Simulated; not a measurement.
# WGe2, a composed functional: a self-consistent calculation at fixed positions

Program: an electronic-structure code (development build), plane waves with its own PAW datasets. The cell is a known structure type with other elements put in, at an estimated volume. It was generated, and needn't be a real material.

## Input

Lengths are in Å, energies in eV and positions fractional. Keys for the starting density, mixing and convergence are left out.

```yaml
crystal:
  lattice:
    - [0.0, 3.30422607, 0.0]
    - [3.30422607, 0.0, 0.0]
    - [1.65211303, 1.65211303, -4.05312913]
  atoms:
    - { symbol: W, position: [0.0, 0.0, 0.0], spin: 1.0 }
    - { symbol: Ge, position: [0.333, 0.333, 0.334], spin: 0.0 }
    - { symbol: Ge, position: [0.667, 0.667, 0.666], spin: 0.0 }
kpoints:
  mp_grid: { grid: [4, 4, 3], shift: [0, 0, 0] }
magnetization:
  spin_polarized: true
scf:
  occupations: { method: fermi_dirac, width: 0.0788 }
hamiltonian:
  pseudopotentials: { kind: paw }
  xc: { exchange: pbe, correlation: pbe, exx: { coeff: 0.323 } }
basis:
  ecutwfc: 420
```

## Result

The hybrid ran on the mesh above. Its free energy and density were then corrected to a 6×6×5 mesh, by adding the change that a PBE run showed between the two meshes.

- Free energy: -18974.9139 eV per cell, -6324.9713 eV per atom (its zero depends on the PAW datasets)
- Valence electrons: 42
- k-points at the start of the run: 17
- Spin: collinear
- Total spin moment of the cell: about -0.1 μB

Electrons near each atom are the smooth valence density's integral over a sphere (radii in Å: W 1.40, Ge 1.40). The spheres may overlap, only waves up to 11 Å⁻¹ are summed, and the values aren't ionic charges. The spin moments are the program's own, from other spheres that don't overlap.

| Atom | Electrons | Spin moment, μB |
|---|---|---|
| W 1 | 12.56 | -0.04 |
| Ge 2 | 13.37 | -0.03 |
| Ge 3 | 13.37 | -0.03 |

Long-wave Fourier components of the smooth valence density, as its integral over the cell times exp(-iG·r), in electrons:

| h k l | d, Å | Re | Im |
|---|---|---|---|
| 0 0 1 | 4.053 | -1.58 | 0.00 |
| 0 1 0 | 3.060 | -2.22 | 0.00 |
| 1 0 0 | 3.060 | -2.22 | 0.00 |
| 0 1 1 | 3.060 | -2.22 | 0.00 |
| 1 0 1 | 3.060 | -2.22 | 0.00 |
| 1 -1 0 | 2.336 | 21.6 | 0.00 |
| 1 1 1 | 2.336 | 21.6 | 0.00 |
| 0 1 2 | 2.092 | 19.2 | 0.00 |
| 0 1 -1 | 2.092 | 19.2 | 0.00 |
| 1 0 2 | 2.092 | 19.2 | 0.00 |
| 1 0 -1 | 2.092 | 19.2 | 0.00 |
| 0 0 2 | 2.027 | -3.50 | 0.00 |
| 1 1 0 | 2.024 | -3.50 | 0.00 |
| 1 1 2 | 2.024 | -3.50 | 0.00 |

This state isn't known to be the ground state.
